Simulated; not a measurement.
# HoTi3, r2SCAN +U: a self-consistent calculation at fixed positions

Program: an electronic-structure code (development build), plane waves with its own PAW datasets. The cell is a known structure type with other elements put in, at an estimated volume. It was generated, and needn't be a real material.

## Input

Lengths are in Å, energies in eV and positions fractional. Keys for the starting density, mixing and convergence are left out.

```yaml
crystal:
  lattice:
    - [3.99666238, 0.0, 0.0]
    - [0.0, 3.99666238, 0.0]
    - [0.0, 0.0, 3.99666238]
  atoms:
    - { symbol: Ho, position: [0.0, 0.0, 0.0], spin: 2.8 }
    - { symbol: Ti, position: [0.0, 0.5, 0.5], spin: 0.7 }
    - { symbol: Ti, position: [0.5, 0.0, 0.5], spin: 0.7 }
    - { symbol: Ti, position: [0.5, 0.5, 0.0], spin: 0.7 }
  symmetry: { detect: false, time_reversal: true }
kpoints:
  mp_grid: { grid: [5, 5, 5], shift: [0.0, 0.0, 0.0] }
magnetization:
  spin_polarized: true
scf:
  occupations: { method: fermi_dirac, width: 0.0661 }
hamiltonian:
  pseudopotentials: { kind: paw }
  xc: r2scan
  hubbard:
    projectors: all-electron-ortho-atomic
    sites:
      - { species: Ho, l: f, u_eff: 6.61 }
      - { species: Ti, l: d, u_eff: 4.44 }
basis:
  ecutwfc: 500
```

## Result

- Free energy: -18831.1825 eV per cell, -4707.7956 eV per atom (its zero depends on the PAW datasets)
- Energy extrapolated to zero smearing: -18831.1670 eV per cell
- Valence electrons: 57
- k-points at the start of the run: 63
- Spin: collinear
- Total spin moment of the cell: about 6.4 μB

Electrons near each atom are the smooth valence density's integral over a sphere (radii in Å: Ho 1.40, Ti 1.40). The spheres may overlap, only waves up to 11 Å⁻¹ are summed, and the values aren't ionic charges. The spin moments are the program's own, from other spheres that don't overlap.

| Atom | Electrons | Spin moment, μB |
|---|---|---|
| Ho 1 | 19.44 | 4.17 |
| Ti 2 | 11.29 | 1.82 |
| Ti 3 | 11.27 | 1.72 |
| Ti 4 | 11.32 | -1.88 |

Long-wave Fourier components of the smooth valence density, as its integral over the cell times exp(-iG·r), in electrons:

| h k l | d, Å | Re | Im |
|---|---|---|---|
| 0 0 1 | 3.997 | 7.10 | 0.00 |
| 0 1 0 | 3.997 | 7.04 | 0.00 |
| 1 0 0 | 3.997 | 7.10 | 0.00 |
| 0 1 1 | 2.826 | 5.83 | 0.00 |
| 0 1 -1 | 2.826 | 5.83 | 0.00 |
| 1 0 1 | 2.826 | 5.82 | 0.00 |
| 1 0 -1 | 2.826 | 5.82 | 0.00 |
| 1 1 0 | 2.826 | 5.86 | 0.00 |
| 1 -1 0 | 2.826 | 5.86 | 0.00 |
| 1 1 1 | 2.308 | 28.1 | 0.00 |
| 1 1 -1 | 2.308 | 28.1 | 0.00 |
| 1 -1 1 | 2.308 | 28.1 | 0.00 |
| 1 -1 -1 | 2.308 | 28.1 | 0.00 |
| 0 0 2 | 1.998 | 23.8 | 0.00 |

This state isn't known to be the ground state. An open f shell has many self-consistent states, and a run often ends in a higher one.
